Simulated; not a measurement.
# GeCs2F6, a composed functional: a self-consistent calculation at fixed positions

Program: an electronic-structure code (development build), plane waves with its own PAW datasets. The cell is a known structure type with other elements put in, at an estimated volume, with no exact symmetry. It was generated, and needn't be a real material.

## Input

Lengths are in Å, energies in eV and positions fractional. Keys for the starting density, mixing and convergence are left out.

```yaml
crystal:
  lattice:
    - [-0.07583376, 4.4829674, 4.48203723]
    - [4.5202388, -0.20318275, 4.60938723]
    - [4.52667342, 4.61675202, -0.20961838]
  atoms:
    - { symbol: Ge, position: [0.007556, 0.989581, 0.033223] }
    - { symbol: Cs, position: [0.238801, 0.239181, 0.238559] }
    - { symbol: Cs, position: [0.748129, 0.751244, 0.754555] }
    - { symbol: F, position: [0.783837, 0.221616, 0.208025] }
    - { symbol: F, position: [0.188617, 0.788439, 0.239642] }
    - { symbol: F, position: [0.164045, 0.806236, 0.812638] }
    - { symbol: F, position: [0.802891, 0.214088, 0.79407] }
    - { symbol: F, position: [0.180055, 0.194541, 0.812088] }
    - { symbol: F, position: [0.78887, 0.780346, 0.220124] }
kpoints:
  mp_grid: { grid: [4, 4, 4], shift: [0.0, 0.0, 0.0] }
magnetization:
  spin_polarized: false
scf:
  occupations: { method: fermi_dirac }
  lower_state_search: "off"
hamiltonian:
  pseudopotentials: { kind: paw }
  xc: { exchange: { b88: 0.1, slater: 0.9 }, correlation: vwn5 }
basis:
  ecutwfc: 420
```

## Result

- Free energy: -20075.3559 eV per cell, -2230.5951 eV per atom (its zero depends on the PAW datasets)
- Energy extrapolated to zero smearing: -20075.3559 eV per cell
- Valence electrons: 74
- k-points at the start of the run: 36
- Spin: not polarised

Electrons near each atom are the smooth valence density's integral over a sphere (radii in Å: Ge 1.40, Cs 1.40, F 0.96). The spheres may overlap, only waves up to 11 Å⁻¹ are summed, and the values aren't ionic charges.

| Atom | Electrons |
|---|---|
| Ge 1 | 14.28 |
| Cs 2 | 6.67 |
| Cs 3 | 6.66 |
| F 4 | 6.67 |
| F 5 | 6.69 |
| F 6 | 6.68 |
| F 7 | 6.64 |
| F 8 | 6.71 |
| F 9 | 6.64 |

Long-wave Fourier components of the smooth valence density, as its integral over the cell times exp(-iG·r), in electrons:

| h k l | d, Å | Re | Im |
|---|---|---|---|
| 0 0 1 | 5.465 | 22.4 | -3.24 |
| 0 1 0 | 5.455 | 22.3 | 0.67 |
| 1 0 0 | 5.263 | 25.8 | 0.95 |
| 1 1 1 | 5.148 | 20.8 | -2.15 |
| 1 0 1 | 4.642 | 14.6 | -1.42 |
| 1 1 0 | 4.641 | 15.6 | -1.20 |
| 0 1 1 | 4.560 | 15.4 | -2.27 |
| 0 1 -1 | 3.408 | 8.36 | -0.33 |
| 1 0 -1 | 3.284 | 10.4 | -0.60 |
| 1 -1 0 | 3.280 | 9.88 | -3.41 |
| 1 1 2 | 3.227 | 7.41 | -0.81 |
| 1 2 1 | 3.223 | 8.35 | -2.13 |
| 2 1 1 | 3.169 | 9.23 | -0.42 |
| 1 1 -1 | 2.862 | 5.94 | 0.42 |

This state isn't known to be the ground state.
